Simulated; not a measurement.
# Mg2In2, r2SCAN: a self-consistent calculation at fixed positions

Program: an electronic-structure code (development build), plane waves with its own PAW datasets. The cell is a known structure type with other elements put in, at an estimated volume, with no exact symmetry. It was generated, and needn't be a real material.

## Input

Lengths are in Å, energies in eV and positions fractional. Keys for the starting density, mixing and convergence are left out.

```yaml
crystal:
  lattice:
    - [4.46630021, -0.00914168, 0.13193215]
    - [-0.00914168, 4.68689029, 0.07202275]
    - [0.12651644, 0.06906593, 4.32873457]
  atoms:
    - { symbol: Mg, position: [0.894194, 0.500677, 0.467051] }
    - { symbol: Mg, position: [0.585585, 0.992962, 0.523078] }
    - { symbol: In, position: [0.015109, 0.994082, 0.075045] }
    - { symbol: In, position: [0.602285, 0.423294, 0.014096] }
kpoints:
  mp_grid: { grid: [4, 4, 4], shift: [0.0, 0.0, 0.0] }
magnetization:
  spin_polarized: false
scf:
  occupations: { method: fermi_dirac, width: 0.0928 }
  lower_state_search: "off"
hamiltonian:
  pseudopotentials: { kind: paw }
  xc: r2scan
basis:
  ecutwfc: 500
```

## Result

- Free energy: -15074.9306 eV per cell, -3768.7327 eV per atom (its zero depends on the PAW datasets)
- Energy extrapolated to zero smearing: -15074.9042 eV per cell
- Valence electrons: 46
- k-points at the start of the run: 36
- Spin: not polarised

Electrons near each atom are the smooth valence density's integral over a sphere (radii in Å: Mg 1.40, In 1.40). The spheres may overlap, only waves up to 11 Å⁻¹ are summed, and the values aren't ionic charges.

| Atom | Electrons |
|---|---|
| Mg 1 | 9.16 |
| Mg 2 | 8.98 |
| In 3 | 11.57 |
| In 4 | 11.66 |

Long-wave Fourier components of the smooth valence density, as the integral over the cell of the density times exp(-iG·r), in electrons:

| h k l | d, Å | Re | Im |
|---|---|---|---|
| 0 1 0 | 4.685 | 1.12 | -3.89 |
| 1 0 0 | 4.460 | 1.32 | 14.4 |
| 0 0 1 | 4.322 | 2.38 | -5.82 |
| 1 -1 0 | 3.239 | -0.24 | -8.95 |
| 0 1 1 | 3.228 | -0.25 | -4.25 |
| 1 1 0 | 3.222 | 3.92 | -2.78 |
| 1 0 1 | 3.199 | 1.79 | -9.21 |
| 0 1 -1 | 3.128 | 0.19 | -3.25 |
| 1 0 -1 | 3.016 | 0.77 | 0.89 |
| 1 1 1 | 2.666 | 21.9 | -3.98 |
| 1 -1 1 | 2.618 | 16.8 | -9.19 |
| 1 -1 -1 | 2.566 | 21.1 | -3.23 |
| 1 1 -1 | 2.507 | 23.8 | 2.67 |
| 0 2 0 | 2.342 | 21.6 | 5.68 |

This state isn't known to be the ground state.
